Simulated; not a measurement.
# CuSmO2, PBE: a self-consistent calculation at fixed positions

Program: an electronic-structure code (development build), plane waves with its own PAW datasets. The cell is a known structure type with other elements put in, then strained and with its atoms displaced. It was generated, and needn't be a real material.

## Input

Lengths are in Å, energies in eV and positions fractional. Keys for the starting density, mixing and convergence are left out.

```yaml
crystal:
  lattice:
    - [1.83344, 3.365377, 0.006049]
    - [-1.823465, 3.359619, -0.007237]
    - [-1.806378, 1.116896, 5.671867]
  atoms:
    - { symbol: Cu, position: [0.047106, 0.97806, 0.984033] }
    - { symbol: Sm, position: [0.451959, 0.040922, 0.482213] }
    - { symbol: O, position: [0.077199, 0.766391, 0.330129] }
    - { symbol: O, position: [0.896663, 0.239491, 0.669143] }
kpoints:
  mp_grid: { grid: [6, 6, 3], shift: [0.0, 0.5, 0.0] }
magnetization:
  spin_polarized: false
scf:
  occupations: { method: fermi_dirac }
  lower_state_search: "off"
hamiltonian:
  pseudopotentials: { kind: paw }
  xc: pbe
basis:
  ecutwfc: 420
```

## Result

- Free energy: -16003.6051 eV per cell, -4000.9013 eV per atom (its zero depends on the PAW datasets)
- Energy extrapolated to zero smearing: -16003.2440 eV per cell
- Valence electrons: 47
- k-points at the start of the run: 54
- Spin: not polarised

Electrons near each atom are the smooth valence density's integral over a sphere (radii in Å: Cu 1.40, Sm 1.40, O 0.95). The spheres may overlap, only waves up to 11 Å⁻¹ are summed, and the values aren't ionic charges.

| Atom | Electrons |
|---|---|
| Cu 1 | 18.77 |
| Sm 2 | 13.80 |
| O 3 | 5.67 |
| O 4 | 5.69 |

Long-wave Fourier components of the smooth valence density, as its integral over the cell times exp(-iG·r), in electrons:

| h k l | d, Å | Re | Im |
|---|---|---|---|
| 0 0 1 | 5.679 | -1.03 | 0.30 |
| 1 1 0 | 3.299 | 11.3 | -2.42 |
| 1 0 0 | 3.164 | 13.4 | -6.40 |
| 0 1 1 | 3.149 | 13.2 | 4.67 |
| 1 1 1 | 3.127 | 27.4 | 0.80 |
| 0 1 0 | 3.009 | 23.5 | -0.22 |
| 1 0 -1 | 3.003 | 22.4 | -3.92 |
| 0 0 2 | 2.839 | 17.4 | 4.66 |
| 1 1 -1 | 2.640 | 12.7 | -4.51 |
| 1 0 1 | 2.575 | 12.9 | -0.24 |
| 0 1 2 | 2.555 | 12.9 | 4.31 |
| 1 1 2 | 2.393 | -1.10 | -1.78 |
| 0 1 -1 | 2.344 | -0.07 | 2.99 |
| 1 0 -2 | 2.332 | -1.90 | -7.07 |

This state isn't known to be the ground state.
